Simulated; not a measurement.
# Zn2Fe2Sb2P, PBE: a self-consistent calculation at fixed positions

Program: an electronic-structure code (development build), plane waves with its own PAW datasets. The cell is a crystal's, with a point defect. It was generated, and needn't be a real material.

## Input

Lengths are in Å, energies in eV and positions fractional. Keys for the starting density, mixing and convergence are left out.

```yaml
crystal:
  lattice:
    - [-2.753523, 0.180482, 2.979871]
    - [2.80544, -0.017016, 3.031788]
    - [-0.197498, 5.8522, 0.163465]
  atoms:
    - { symbol: Zn, position: [0.037129, 0.51221, 0.740201] }
    - { symbol: Zn, position: [0.526459, 0.002487, 0.232897] }
    - { symbol: Fe, position: [0.014107, 0.516481, 0.265186] }
    - { symbol: Fe, position: [0.544631, 0.01566, 0.760311] }
    - { symbol: Sb, position: [0.979709, 0.024631, 0.972443] }
    - { symbol: Sb, position: [0.509637, 0.496592, 0.499897] }
    - { symbol: P, position: [0.598495, 0.3674, 0.019878] }
kpoints:
  mp_grid: { grid: [5, 5, 3], shift: [0.0, 0.5, 0.5] }
magnetization:
  spin_polarized: false
scf:
  occupations: { method: fermi_dirac }
  lower_state_search: "off"
hamiltonian:
  pseudopotentials: { kind: paw }
  xc: pbe
basis:
  ecutwfc: 420
```

## Result

- Free energy: -29312.9232 eV per cell, -4187.5605 eV per atom (its zero depends on the PAW datasets)
- Energy extrapolated to zero smearing: -29312.8281 eV per cell
- Valence electrons: 91
- k-points at the start of the run: 38
- Spin: not polarised

Electrons near each atom are the smooth valence density's integral over a sphere (radii in Å: Zn 1.40, Fe 1.40, Sb 1.40, P 1.39). The spheres may overlap, only waves up to 11 Å⁻¹ are summed, and the values aren't ionic charges.

| Atom | Electrons |
|---|---|
| Zn 1 | 11.98 |
| Zn 2 | 12.20 |
| Fe 3 | 16.06 |
| Fe 4 | 16.50 |
| Sb 5 | 14.20 |
| Sb 6 | 13.74 |
| P 7 | 6.01 |

Long-wave Fourier components of the smooth valence density, as its integral over the cell times exp(-iG·r), in electrons:

| h k l | d, Å | Re | Im |
|---|---|---|---|
| 0 0 1 | 5.835 | 3.62 | 1.80 |
| 0 1 0 | 4.118 | -2.05 | -3.45 |
| 1 0 0 | 4.033 | -2.08 | 5.59 |
| 1 0 1 | 3.464 | 13.2 | -2.01 |
| 0 1 -1 | 3.386 | 19.5 | -11.6 |
| 0 1 1 | 3.343 | 22.7 | 5.20 |
| 1 0 -1 | 3.188 | 14.3 | 6.94 |
| 1 1 0 | 3.002 | -18.7 | 10.4 |
| 0 0 2 | 2.917 | -20.2 | 3.40 |
| 1 -1 0 | 2.774 | -21.3 | 4.34 |
| 1 1 1 | 2.732 | -1.68 | 2.48 |
| 1 1 -1 | 2.610 | 3.91 | -1.43 |
| 1 -1 1 | 2.576 | -3.03 | 3.09 |
| 1 0 2 | 2.470 | -1.90 | 4.54 |

This state isn't known to be the ground state.
